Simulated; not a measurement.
# Ge2Ru2Tb, a composed functional +U: a self-consistent calculation at fixed positions

Program: an electronic-structure code (development build), plane waves with its own PAW datasets. The cell matches entry 1539357 of the Crystallography Open Database, at 0.969 times its volume per atom.

## Input

Lengths are in Å, energies in eV and positions fractional. Keys for the starting density, mixing and convergence are left out.

```yaml
crystal:
  lattice:
    - [-2.08923477, 2.08923477, 4.87273679]
    - [2.08923477, -2.08923477, 4.87273679]
    - [2.08923477, 2.08923477, -4.87273679]
  atoms:
    - { symbol: Ge, position: [0.38, 0.38, 0.0] }
    - { symbol: Ge, position: [0.62, 0.62, 0.0] }
    - { symbol: Ru, position: [0.75, 0.25, 0.5] }
    - { symbol: Ru, position: [0.25, 0.75, 0.5] }
    - { symbol: Tb, position: [0.0, 0.0, 0.0] }
kpoints:
  mp_grid: { grid: [5, 5, 6], shift: [0.0, 0.0, 0.0] }
magnetization:
  spin_polarized: false
scf:
  occupations: { method: fermi_dirac }
hamiltonian:
  pseudopotentials: { kind: paw }
  xc: { exchange: { rpbe: 0.71, b88: 0.29 }, correlation: lda }
  hubbard:
    projectors: atomic
    sites:
      - { species: Ru, l: d, u_eff: 3.48 }
      - { species: Tb, l: f, u_eff: 6.9 }
basis:
  ecutwfc: 420
```

## Result

- Free energy: -30577.2019 eV per cell, -6115.4404 eV per atom (its zero depends on the PAW datasets)
- Energy extrapolated to zero smearing: -30577.1476 eV per cell
- Valence electrons: 79
- k-points at the start of the run: 76 (the crystal's symmetry wasn't imposed)
- Spin: not polarised

Electrons near each atom are the smooth valence density's integral over a sphere (radii in Å: Ge 1.40, Ru 1.40, Tb 1.40). The spheres may overlap, only waves up to 11 Å⁻¹ are summed, and the values aren't ionic charges.

| Atom | Electrons |
|---|---|
| Ge 1 | 13.59 |
| Ge 2 | 13.59 |
| Ru 3 | 15.58 |
| Ru 4 | 15.58 |
| Tb 5 | 16.73 |

Eigenvalues of the Hubbard occupation matrices (for one spin):

- Ru 3 4d: 0.78 0.87 0.87 0.88 0.91
- Ru 4 4d: 0.78 0.87 0.87 0.88 0.91
- Tb 5 4f: 0.01 0.02 0.04 1.00 1.00 1.00 1.00

Long-wave Fourier components of the smooth valence density, as its integral over the cell times exp(-iG·r), in electrons:

| h k l | d, Å | Re | Im |
|---|---|---|---|
| 1 1 -1 | 4.873 | -9.78 | 0.00 |
| 0 1 0 | 3.840 | -2.43 | 0.00 |
| 0 1 -1 | 3.840 | -2.43 | 0.00 |
| 1 0 0 | 3.840 | -2.43 | 0.00 |
| 1 0 -1 | 3.840 | -2.43 | 0.00 |
| 1 -1 0 | 2.955 | 11.3 | 0.00 |
| 0 0 1 | 2.955 | 11.3 | 0.00 |
| 1 2 -1 | 2.565 | 21.2 | 0.00 |
| 1 2 -2 | 2.565 | 21.2 | 0.00 |
| 2 1 -2 | 2.565 | 21.2 | 0.00 |
| 2 1 -1 | 2.565 | 21.2 | 0.00 |
| 0 2 -1 | 2.526 | 27.4 | 0.00 |
| 1 1 0 | 2.526 | 27.4 | 0.00 |
| 1 1 -2 | 2.526 | 27.4 | 0.00 |

This state isn't known to be the ground state.
